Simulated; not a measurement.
# Ni6Se4Pb4, r2SCAN: a self-consistent calculation at fixed positions

Program: an electronic-structure code (development build), plane waves with its own PAW datasets. The cell is a slab in vacuum. It was generated, and needn't be a real material.

## Input

Lengths are in Å, energies in eV and positions fractional. Keys for the starting density, mixing and convergence are left out.

```yaml
crystal:
  lattice:
    - [5.7531, 0.0, 0.0]
    - [-2.856207, -4.858034, 0.0]
    - [0.0, 0.0, 19.890727]
  atoms:
    - { symbol: Ni, position: [0.441662, 0.047634, 0.032476] }
    - { symbol: Ni, position: [0.13393, 0.381191, 0.264138] }
    - { symbol: Ni, position: [0.299966, 0.21102, 0.145402] }
    - { symbol: Ni, position: [0.977023, 0.544401, 0.380499] }
    - { symbol: Ni, position: [0.460582, 0.555893, 0.029758] }
    - { symbol: Ni, position: [0.135292, 0.867955, 0.262236] }
    - { symbol: Se, position: [0.717085, 0.418262, 0.099057] }
    - { symbol: Se, position: [0.392831, 0.740606, 0.328123] }
    - { symbol: Se, position: [0.886208, 0.007158, 0.199388] }
    - { symbol: Se, position: [0.559462, 0.33255, 0.428026] }
    - { symbol: Pb, position: [0.292344, 0.696871, 0.144744] }
    - { symbol: Pb, position: [0.982362, 0.043985, 0.376958] }
    - { symbol: Pb, position: [0.957436, 0.045327, 0.029745] }
    - { symbol: Pb, position: [0.647844, 0.377253, 0.263647] }
kpoints:
  mp_grid: { grid: [4, 4, 1], shift: [0.0, 0.5, 0.0] }
magnetization:
  spin_polarized: false
scf:
  occupations: { method: cold, width: 0.0813 }
  lower_state_search: "off"
hamiltonian:
  pseudopotentials: { kind: paw }
  xc: r2scan
basis:
  ecutwfc: 500
```

## Result

- Free energy: -104666.7677 eV per cell, -7476.1977 eV per atom (its zero depends on the PAW datasets)
- Energy extrapolated to zero smearing: -104666.7694 eV per cell
- Valence electrons: 228
- k-points at the start of the run: 8
- Spin: not polarised

Electrons near each atom are the smooth valence density's integral over a sphere (radii in Å: Ni 1.38, Se 1.40, Pb 1.40). The spheres may overlap, only waves up to 11 Å⁻¹ are summed, and the values aren't ionic charges.

| Atom | Electrons |
|---|---|
| Ni 1 | 17.41 |
| Ni 2 | 17.90 |
| Ni 3 | 17.78 |
| Ni 4 | 17.62 |
| Ni 5 | 17.34 |
| Ni 6 | 17.71 |
| Se 7 | 15.18 |
| Se 8 | 15.24 |
| Se 9 | 15.24 |
| Se 10 | 14.92 |
| Pb 11 | 12.01 |
| Pb 12 | 11.93 |
| Pb 13 | 11.92 |
| Pb 14 | 11.95 |

Long-wave Fourier components of the smooth valence density, as its integral over the cell times exp(-iG·r), in electrons:

| h k l | d, Å | Re | Im |
|---|---|---|---|
| 0 0 1 | 19.891 | 36.9 | -151 |
| 0 0 2 | 9.945 | -15.4 | -8.05 |
| 0 0 3 | 6.630 | 37.1 | -32.5 |
| 0 0 4 | 4.973 | 5.84 | -23.0 |
| 1 0 0 | 4.959 | -2.61 | -25.8 |
| 1 -1 0 | 4.941 | 6.78 | -16.9 |
| 0 1 0 | 4.858 | -8.77 | -18.2 |
| 1 0 1 | 4.812 | -51.1 | -26.6 |
| 1 0 -1 | 4.812 | -3.77 | 5.49 |
| 1 -1 1 | 4.795 | 9.80 | 4.71 |
| 1 -1 -1 | 4.795 | 26.1 | 5.53 |
| 0 1 1 | 4.719 | 8.32 | -0.25 |
| 0 1 -1 | 4.719 | 24.2 | -14.2 |
| 1 0 2 | 4.438 | -47.8 | 41.5 |

This state isn't known to be the ground state.
